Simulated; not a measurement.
# Ru5Dy, a composed functional: a self-consistent calculation at fixed positions

Program: an electronic-structure code (development build), plane waves with its own PAW datasets. The cell is a known structure type with other elements put in, at an estimated volume. It was generated, and needn't be a real material.

## Input

Lengths are in Å, energies in eV and positions fractional. Keys for the starting density, mixing and convergence are left out.

```yaml
crystal:
  lattice:
    - [2.57597376, 4.46171382, 0.0]
    - [-2.57597376, 4.46171382, 0.0]
    - [0.0, 0.0, 4.1921658]
  atoms:
    - { symbol: Ru, position: [0.3333, 0.3334, 0.0] }
    - { symbol: Ru, position: [0.6666, 0.6667, 0.0] }
    - { symbol: Dy, position: [0.0, 0.0, 0.0] }
    - { symbol: Ru, position: [0.5, 0.5, 0.5] }
    - { symbol: Ru, position: [0.5, 0.0, 0.5] }
    - { symbol: Ru, position: [0.0, 0.5, 0.5] }
kpoints:
  mp_grid: { grid: [4, 4, 4], shift: [0.0, 0.0, 0.0] }
magnetization:
  spin_polarized: false
scf:
  occupations: { method: fermi_dirac }
  lower_state_search: "off"
hamiltonian:
  pseudopotentials: { kind: paw }
  xc:
    exchange: { pbe: { weight: 1.0, kappa: 0.59, mu: 0.1262 } }
    correlation: lda
basis:
  ecutwfc: 420
```

## Result

- Free energy: -39843.2761 eV per cell, -6640.5460 eV per atom (its zero depends on the PAW datasets)
- Energy extrapolated to zero smearing: -39842.8230 eV per cell
- Valence electrons: 100
- k-points at the start of the run: 21
- Spin: not polarised

Electrons near each atom are the smooth valence density's integral over a sphere (radii in Å: Ru 1.40, Dy 1.40). The spheres may overlap, only waves up to 11 Å⁻¹ are summed, and the values aren't ionic charges.

| Atom | Electrons |
|---|---|
| Ru 1 | 15.44 |
| Ru 2 | 15.44 |
| Dy 3 | 17.99 |
| Ru 4 | 15.51 |
| Ru 5 | 15.51 |
| Ru 6 | 15.51 |

Long-wave Fourier components of the smooth valence density, as its integral over the cell times exp(-iG·r), in electrons:

| h k l | d, Å | Re | Im |
|---|---|---|---|
| 0 1 0 | 4.462 | -9.31 | 0.00 |
| 1 0 0 | 4.462 | -9.31 | 0.00 |
| 1 1 0 | 4.462 | -9.30 | 0.00 |
| 0 0 1 | 4.192 | 3.20 | 0.00 |
| 0 1 1 | 3.055 | 12.8 | 0.00 |
| 0 1 -1 | 3.055 | 12.8 | 0.00 |
| 1 0 1 | 3.055 | 12.8 | 0.00 |
| 1 0 -1 | 3.055 | 12.8 | 0.00 |
| 1 1 1 | 3.055 | 12.8 | 0.00 |
| 1 1 -1 | 3.055 | 12.8 | 0.00 |
| 1 -1 0 | 2.576 | 19.4 | 0.01 |
| 1 2 0 | 2.576 | 19.4 | -0.01 |
| 2 1 0 | 2.576 | 19.4 | 0.01 |
| 0 2 0 | 2.231 | 23.4 | 0.00 |

This state isn't known to be the ground state.
